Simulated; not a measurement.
# Ba4Cl8Br, PBE: a self-consistent calculation at fixed positions

Program: an electronic-structure code (development build), plane waves with its own PAW datasets. The cell is a crystal's, with a point defect. It was generated, and needn't be a real material.

## Input

Lengths are in Å, energies in eV and positions fractional. Keys for the starting density, mixing and convergence are left out.

```yaml
crystal:
  lattice:
    - [8.200737, -0.000439, -0.001705]
    - [-0.000524, 9.801924, 1.6e-05]
    - [-0.001024, 8.0e-06, 4.925487]
  atoms:
    - { symbol: Ba, position: [0.27425, 0.121141, 0.24126] }
    - { symbol: Ba, position: [0.733575, 0.87437, 0.801752] }
    - { symbol: Ba, position: [0.735517, 0.38944, 0.247236] }
    - { symbol: Ba, position: [0.246749, 0.626547, 0.728116] }
    - { symbol: Cl, position: [0.366683, 0.411732, 0.216624] }
    - { symbol: Cl, position: [0.653274, 0.56466, 0.686363] }
    - { symbol: Cl, position: [0.875882, 0.048227, 0.26792] }
    - { symbol: Cl, position: [0.146587, 0.947801, 0.731019] }
    - { symbol: Cl, position: [0.038168, 0.326182, 0.74119] }
    - { symbol: Cl, position: [0.950542, 0.671847, 0.260661] }
    - { symbol: Cl, position: [0.532286, 0.177411, 0.758128] }
    - { symbol: Cl, position: [0.489186, 0.823628, 0.218898] }
    - { symbol: Br, position: [0.749614, 0.687274, 0.306261] }
kpoints:
  mp_grid: { grid: [3, 2, 4], shift: [0.5, 0.5, 0.0] }
magnetization:
  spin_polarized: false
scf:
  occupations: { method: gaussian, width: 0.0838 }
  lower_state_search: "off"
hamiltonian:
  pseudopotentials: { kind: paw }
  xc: pbe
basis:
  ecutwfc: 420
```

## Result

- Free energy: -35234.1728 eV per cell, -2710.3210 eV per atom (its zero depends on the PAW datasets)
- Energy extrapolated to zero smearing: -35234.1649 eV per cell
- Valence electrons: 103
- k-points at the start of the run: 12
- Spin: not polarised

Electrons near each atom are the smooth valence density's integral over a sphere (radii in Å: Ba 1.40, Cl 1.28, Br 1.40). The spheres may overlap, only waves up to 11 Å⁻¹ are summed, and the values aren't ionic charges.

| Atom | Electrons |
|---|---|
| Ba 1 | 7.30 |
| Ba 2 | 7.38 |
| Ba 3 | 7.35 |
| Ba 4 | 7.31 |
| Cl 5 | 6.24 |
| Cl 6 | 6.38 |
| Cl 7 | 6.21 |
| Cl 8 | 6.22 |
| Cl 9 | 6.18 |
| Cl 10 | 7.05 |
| Cl 11 | 6.20 |
| Cl 12 | 6.28 |
| Br 13 | 7.53 |

Long-wave Fourier components of the smooth valence density, as its integral over the cell times exp(-iG·r), in electrons:

| h k l | d, Å | Re | Im |
|---|---|---|---|
| 0 1 0 | 9.802 | -2.11 | 5.78 |
| 1 0 0 | 8.201 | -2.59 | 7.29 |
| 1 -1 0 | 6.290 | 11.1 | -4.84 |
| 1 1 0 | 6.289 | -5.71 | -2.64 |
| 0 0 1 | 4.926 | -1.60 | -4.96 |
| 0 2 0 | 4.901 | 0.21 | -2.23 |
| 0 1 1 | 4.401 | 2.32 | -0.06 |
| 0 1 -1 | 4.401 | 4.12 | -3.32 |
| 1 0 -1 | 4.223 | -8.21 | -2.91 |
| 1 0 1 | 4.222 | 3.28 | -0.17 |
| 1 -2 0 | 4.207 | 6.70 | -0.51 |
| 1 2 0 | 4.207 | -1.90 | -3.35 |
| 2 0 0 | 4.100 | -10.9 | -1.06 |
| 1 -1 -1 | 3.879 | 4.53 | 9.41 |

This state isn't known to be the ground state.
